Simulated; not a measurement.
# Ba2Zn2S2O2, PBE with spin-orbit coupling: a self-consistent calculation at fixed positions

Program: an electronic-structure code (development build), plane waves with its own PAW datasets. The cell is strained, with displaced atoms. It was generated, and needn't be a real material.

## Input

Lengths are in Å, energies in eV and positions fractional. Keys for the starting density, mixing and convergence are left out.

```yaml
crystal:
  lattice:
    - [3.894563, 0.036269, -0.047265]
    - [1.888446, -6.260531, 0.116788]
    - [0.072981, 0.133657, -6.00154]
  atoms:
    - { symbol: Ba, position: [0.407533, 0.215538, 0.762271] }
    - { symbol: Ba, position: [0.60191, 0.787532, 0.261545] }
    - { symbol: Zn, position: [0.105173, 0.813984, 0.754322] }
    - { symbol: Zn, position: [0.881781, 0.206245, 0.247214] }
    - { symbol: S, position: [0.690779, 0.603002, 0.750174] }
    - { symbol: S, position: [0.310074, 0.394697, 0.253757] }
    - { symbol: O, position: [0.003232, 0.986672, 0.006668] }
    - { symbol: O, position: [0.982273, 0.995899, 0.507301] }
kpoints:
  mp_grid: { grid: [5, 3, 3], shift: [0.0, 0.0, 0.0] }
magnetization:
  noncollinear: true
  spin_orbit: true
scf:
  occupations: { method: methfessel_paxton, width: 0.0151 }
hamiltonian:
  pseudopotentials: { kind: paw_fr }
  xc: pbe
basis:
  ecutwfc: 420
```

## Result

- Free energy: -21494.7365 eV per cell, -2686.8421 eV per atom (its zero depends on the PAW datasets)
- Energy extrapolated to zero smearing: -21494.7365 eV per cell
- Valence electrons: 68
- k-points at the start of the run: 23
- Spin: spinor wavefunctions, with every site's spin moment under 0.01 μB

Electrons near each atom are the smooth valence density's integral over a sphere (radii in Å: Ba 1.40, Zn 1.40, S 1.32, O 0.95). The spheres may overlap, only waves up to 11 Å⁻¹ are summed, and the values aren't ionic charges.

| Atom | Electrons |
|---|---|
| Ba 1 | 7.42 |
| Ba 2 | 7.42 |
| Zn 3 | 12.06 |
| Zn 4 | 11.72 |
| S 5 | 5.44 |
| S 6 | 5.48 |
| O 7 | 5.72 |
| O 8 | 5.67 |

Long-wave Fourier components of the smooth valence density, as the integral over the cell of the density times exp(-iG·r), in electrons:

| h k l | d, Å | Re | Im |
|---|---|---|---|
| 0 1 0 | 6.273 | 13.9 | 0.12 |
| 0 0 1 | 5.996 | 0.39 | 0.04 |
| 0 1 -1 | 4.434 | 12.7 | -1.43 |
| 0 1 1 | 4.242 | -12.3 | 0.66 |
| 1 0 0 | 3.737 | 13.7 | 1.30 |
| 1 1 0 | 3.700 | 17.0 | 0.92 |
| 1 0 1 | 3.224 | 10.3 | -0.57 |
| 1 1 1 | 3.162 | -7.73 | 0.44 |
| 0 2 0 | 3.137 | -9.24 | 2.87 |
| 1 1 -1 | 3.135 | 8.47 | -0.44 |
| 1 0 -1 | 3.122 | -9.58 | -1.28 |
| 0 0 2 | 2.998 | -19.7 | 0.49 |
| 1 -1 0 | 2.875 | 9.70 | -0.79 |
| 0 2 -1 | 2.831 | 2.30 | -1.03 |

This state isn't known to be the ground state.
